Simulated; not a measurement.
# Mn2Pt2Sb2H6FeMg2, r2SCAN: a self-consistent calculation at fixed positions

Program: an electronic-structure code (development build), plane waves with its own PAW datasets. The cell is a stack of two films. It was generated, and needn't be a real material.

## Input

Lengths are in Å, energies in eV and positions fractional. Keys for the starting density, mixing and convergence are left out.

```yaml
crystal:
  lattice:
    - [4.407062, -0.008274, 0.049873]
    - [2.196365, 3.733331, 0.039118]
    - [0.126417, 0.041509, 11.614692]
  atoms:
    - { symbol: Mn, position: [0.890638, 0.773444, 0.177153] }
    - { symbol: Mn, position: [0.256801, 0.051366, 0.477173] }
    - { symbol: Pt, position: [0.242719, 0.071637, 0.234539] }
    - { symbol: Pt, position: [0.56773, 0.448004, 0.537987] }
    - { symbol: Sb, position: [0.595259, 0.397424, 0.084046] }
    - { symbol: Sb, position: [0.989719, 0.68915, 0.384049] }
    - { symbol: H, position: [0.377276, 0.372259, 0.676976] }
    - { symbol: H, position: [0.878815, 0.932334, 0.678365] }
    - { symbol: H, position: [0.043724, 0.079412, 0.874727] }
    - { symbol: H, position: [0.582034, 0.565779, 0.867798] }
    - { symbol: H, position: [0.0584, 0.518968, 0.852588] }
    - { symbol: H, position: [0.413095, 0.875245, 0.697641] }
    - { symbol: Fe, position: [0.867088, 0.413779, 0.96193] }
    - { symbol: Mg, position: [0.872022, 0.347492, 0.688175] }
    - { symbol: Mg, position: [0.545996, 0.058726, 0.862509] }
kpoints:
  mp_grid: { grid: [5, 5, 2], shift: [0.5, 0.5, 0.5] }
magnetization:
  spin_polarized: false
scf:
  occupations: { method: gaussian, width: 0.0127 }
  lower_state_search: "off"
hamiltonian:
  pseudopotentials: { kind: paw }
  xc: r2scan
basis:
  ecutwfc: 500
```

## Result

- Free energy: -54302.5284 eV per cell, -3620.1686 eV per atom (its zero depends on the PAW datasets)
- Energy extrapolated to zero smearing: -54302.5278 eV per cell
- Valence electrons: 138
- k-points at the start of the run: 25
- Spin: not polarised

Electrons near each atom are the smooth valence density's integral over a sphere (radii in Å: Mn 1.40, Pt 1.40, Sb 1.40, H 0.66, Fe 1.40, Mg 1.40). The spheres may overlap, only waves up to 11 Å⁻¹ are summed, and the values aren't ionic charges.

| Atom | Electrons |
|---|---|
| Mn 1 | 14.71 |
| Mn 2 | 14.56 |
| Pt 3 | 16.95 |
| Pt 4 | 17.17 |
| Sb 5 | 14.08 |
| Sb 6 | 13.21 |
| H 7 | 0.60 |
| H 8 | 0.62 |
| H 9 | 0.67 |
| H 10 | 0.70 |
| H 11 | 0.66 |
| H 12 | 0.59 |
| Fe 13 | 17.16 |
| Mg 14 | 9.60 |
| Mg 15 | 8.92 |

Long-wave Fourier components of the smooth valence density, as its integral over the cell times exp(-iG·r), in electrons:

| h k l | d, Å | Re | Im |
|---|---|---|---|
| 0 0 1 | 11.612 | -2.94 | -20.2 |
| 0 0 2 | 5.806 | 14.0 | -5.58 |
| 0 0 3 | 3.871 | -19.4 | 9.62 |
| 1 0 0 | 3.802 | 5.99 | 11.8 |
| 1 1 0 | 3.789 | -2.98 | -19.8 |
| 0 1 0 | 3.737 | -8.23 | -13.7 |
| 1 0 1 | 3.630 | -11.1 | 8.98 |
| 1 1 1 | 3.627 | 2.97 | 9.65 |
| 1 0 -1 | 3.597 | 17.0 | 33.5 |
| 1 1 -1 | 3.578 | -14.4 | -6.62 |
| 0 1 1 | 3.565 | 10.8 | -17.6 |
| 0 1 -1 | 3.550 | -23.8 | 5.66 |
| 1 1 2 | 3.207 | 13.7 | -32.0 |
| 1 0 2 | 3.204 | -3.24 | 16.2 |

This state isn't known to be the ground state.
